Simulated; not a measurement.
# CuF3, a composed functional: a self-consistent calculation at fixed positions

Program: an electronic-structure code (development build), plane waves with its own PAW datasets. The cell is a known structure type with other elements put in, at an estimated volume. It was generated, and needn't be a real material.

## Input

Lengths are in Å, energies in eV and positions fractional. Keys for the starting density, mixing and convergence are left out.

```yaml
crystal:
  lattice:
    - [3.86747764, 0.0, 0.0]
    - [0.0, 3.86747764, 0.0]
    - [0.0, 0.0, 3.86747764]
  atoms:
    - { symbol: Cu, position: [0.0, 0.0, 0.0] }
    - { symbol: F, position: [0.5, 0.0, 0.0] }
    - { symbol: F, position: [0.0, 0.5, 0.0] }
    - { symbol: F, position: [0.0, 0.0, 0.5] }
kpoints:
  mp_grid: { grid: [5, 5, 5], shift: [0.0, 0.0, 0.0] }
magnetization:
  spin_polarized: false
scf:
  occupations: { method: fermi_dirac }
  lower_state_search: "off"
hamiltonian:
  pseudopotentials: { kind: paw }
  xc:
    exchange: { pbe: { weight: 1.0, kappa: 1.258, mu: 0.2746 } }
    correlation: { pbe: { weight: 1.0, beta: 0.0528 } }
basis:
  ecutwfc: 420
```

## Result

- Free energy: -9102.8023 eV per cell, -2275.7006 eV per atom (its zero depends on the PAW datasets)
- Energy extrapolated to zero smearing: -9102.7645 eV per cell
- Valence electrons: 40
- k-points at the start of the run: 10
- Spin: not polarised

Electrons near each atom are the smooth valence density's integral over a sphere (radii in Å: Cu 1.40, F 0.96). The spheres may overlap, only waves up to 11 Å⁻¹ are summed, and the values aren't ionic charges.

| Atom | Electrons |
|---|---|
| Cu 1 | 19.03 |
| F 2 | 6.66 |
| F 3 | 6.66 |
| F 4 | 6.66 |

Long-wave Fourier components of the smooth valence density, as its integral over the cell times exp(-iG·r), in electrons:

| h k l | d, Å | Re | Im |
|---|---|---|---|
| 0 0 1 | 3.868 | 21.6 | 0.00 |
| 0 1 0 | 3.868 | 21.6 | 0.00 |
| 1 0 0 | 3.868 | 21.6 | 0.00 |
| 0 1 1 | 2.735 | 8.46 | 0.00 |
| 0 1 -1 | 2.735 | 8.46 | 0.00 |
| 1 0 1 | 2.735 | 8.46 | 0.00 |
| 1 0 -1 | 2.735 | 8.46 | 0.00 |
| 1 1 0 | 2.735 | 8.46 | 0.00 |
| 1 -1 0 | 2.735 | 8.46 | 0.00 |
| 1 1 1 | 2.233 | -1.03 | 0.00 |
| 1 1 -1 | 2.233 | -1.03 | 0.00 |
| 1 -1 1 | 2.233 | -1.03 | 0.00 |
| 1 -1 -1 | 2.233 | -1.03 | 0.00 |
| 0 0 2 | 1.934 | 22.5 | 0.00 |

This state isn't known to be the ground state.
